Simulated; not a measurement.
# Sb2K6, PBE0: a self-consistent calculation at fixed positions

Program: an electronic-structure code (development build), plane waves with its own PAW datasets. The cell is a known structure type with other elements put in, at an estimated volume. It was generated, and needn't be a real material.

## Input

Lengths are in Å, energies in eV and positions fractional. Keys for the starting density, mixing and convergence are left out.

```yaml
crystal:
  lattice:
    - [5.931225, 0.0, 0.0]
    - [-2.965613, 5.136596, 0.0]
    - [0.0, 0.0, 10.51587]
  atoms:
    - { symbol: Sb, position: [0.3333, 0.6667, 0.25] }
    - { symbol: Sb, position: [0.6666, 0.3333, 0.75] }
    - { symbol: K, position: [0.0, 0.0, 0.25] }
    - { symbol: K, position: [0.0, 0.0, 0.75] }
    - { symbol: K, position: [0.3333, 0.6667, 0.5833] }
    - { symbol: K, position: [0.6666, 0.3333, 0.0833] }
    - { symbol: K, position: [0.3333, 0.6667, 0.9167] }
    - { symbol: K, position: [0.6667, 0.3334, 0.4167] }
kpoints:
  mp_grid: { grid: [2, 2, 1], shift: [0, 0, 0] }
magnetization:
  spin_polarized: false
scf:
  occupations: { method: fermi_dirac }
hamiltonian:
  pseudopotentials: { kind: paw }
  xc: pbe0
basis:
  ecutwfc: 420
```

## Result

The hybrid ran on the mesh above. Its free energy and density were then corrected to a 4×4×2 mesh, by adding the change that a PBE run showed between the two meshes.

- Free energy: -22212.9139 eV per cell, -2776.6142 eV per atom (its zero depends on the PAW datasets)
- Valence electrons: 84
- k-points at the start of the run: 4
- Spin: not polarised

Electrons near each atom are the smooth valence density's integral over a sphere (radii in Å: Sb 1.40, K 1.40). The spheres may overlap, only waves up to 11 Å⁻¹ are summed, and the values aren't ionic charges.

| Atom | Electrons |
|---|---|
| Sb 1 | 13.12 |
| Sb 2 | 13.12 |
| K 3 | 7.86 |
| K 4 | 7.86 |
| K 5 | 7.84 |
| K 6 | 7.84 |
| K 7 | 7.84 |
| K 8 | 7.84 |

Long-wave Fourier components of the smooth valence density, as its integral over the cell times exp(-iG·r), in electrons:

| h k l | d, Å | Re | Im |
|---|---|---|---|
| 0 0 2 | 5.258 | -25.6 | 0.00 |
| 0 1 0 | 5.137 | -12.7 | 0.00 |
| 1 -1 0 | 5.137 | -12.7 | -0.01 |
| 1 0 0 | 5.137 | -12.7 | -0.01 |
| 0 1 1 | 4.615 | 9.17 | 0.00 |
| 0 1 -1 | 4.615 | -9.16 | 0.00 |
| 1 -1 1 | 4.615 | 9.16 | 0.00 |
| 1 -1 -1 | 4.615 | -9.16 | 0.00 |
| 1 0 1 | 4.615 | -9.15 | -0.01 |
| 1 0 -1 | 4.615 | 9.15 | 0.00 |
| 0 1 2 | 3.674 | -7.42 | 0.00 |
| 0 1 -2 | 3.674 | -7.42 | 0.00 |
| 1 -1 2 | 3.674 | -7.42 | 0.00 |
| 1 -1 -2 | 3.674 | -7.42 | 0.00 |

This state isn't known to be the ground state.
